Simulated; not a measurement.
# Fe2P2La2, a composed functional: a self-consistent calculation at fixed positions

Program: an electronic-structure code (development build), plane waves with its own PAW datasets. The cell is a known structure type with other elements put in, at an estimated volume. It was generated, and needn't be a real material.

## Input

Lengths are in Å, energies in eV and positions fractional. Keys for the starting density, mixing and convergence are left out.

```yaml
crystal:
  lattice:
    - [4.605081, 0.0, 0.0]
    - [0.0, 4.605081, 0.0]
    - [0.0, 0.0, 6.637422]
  atoms:
    - { symbol: Fe, position: [0.0, 0.0, 0.0] }
    - { symbol: Fe, position: [0.5, 0.5, 0.0] }
    - { symbol: P, position: [0.0, 0.5, 0.7638] }
    - { symbol: P, position: [0.5, 0.0, 0.2362] }
    - { symbol: La, position: [0.0, 0.0, 0.5] }
    - { symbol: La, position: [0.5, 0.5, 0.5] }
kpoints:
  mp_grid: { grid: [4, 4, 3], shift: [0.5, 0.5, 0.0] }
magnetization:
  spin_polarized: false
scf:
  occupations: { method: fermi_dirac }
  lower_state_search: "off"
hamiltonian:
  pseudopotentials: { kind: paw }
  xc: { exchange: { rpbe: 0.23, rpw86: 0.77 }, correlation: pbesol }
basis:
  ecutwfc: 420
```

## Result

- Free energy: -23160.8856 eV per cell, -3860.1476 eV per atom (its zero depends on the PAW datasets)
- Energy extrapolated to zero smearing: -23160.6258 eV per cell
- Valence electrons: 64
- k-points at the start of the run: 6
- Spin: not polarised

Electrons near each atom are the smooth valence density's integral over a sphere (radii in Å: Fe 1.40, P 1.39, La 1.40). The spheres may overlap, only waves up to 11 Å⁻¹ are summed, and the values aren't ionic charges.

| Atom | Electrons |
|---|---|
| Fe 1 | 15.08 |
| Fe 2 | 15.08 |
| P 3 | 4.53 |
| P 4 | 4.53 |
| La 5 | 8.45 |
| La 6 | 8.45 |

Long-wave Fourier components of the smooth valence density, as its integral over the cell times exp(-iG·r), in electrons:

| h k l | d, Å | Re | Im |
|---|---|---|---|
| 0 0 1 | 6.637 | 13.0 | 0.00 |
| 0 1 1 | 3.784 | 0.00 | -5.44 |
| 0 1 -1 | 3.784 | 0.00 | 5.44 |
| 1 0 1 | 3.784 | 0.00 | 5.44 |
| 1 0 -1 | 3.784 | 0.00 | -5.44 |
| 0 0 2 | 3.319 | 29.2 | 0.00 |
| 1 1 0 | 3.256 | 28.8 | 0.00 |
| 1 -1 0 | 3.256 | 28.8 | 0.00 |
| 1 1 1 | 2.923 | 14.6 | 0.00 |
| 1 1 -1 | 2.923 | 14.6 | 0.00 |
| 1 -1 1 | 2.923 | 14.6 | 0.00 |
| 1 -1 -1 | 2.923 | 14.6 | 0.00 |
| 0 1 2 | 2.692 | 0.00 | -0.14 |
| 0 1 -2 | 2.692 | 0.00 | 0.14 |

This state isn't known to be the ground state.
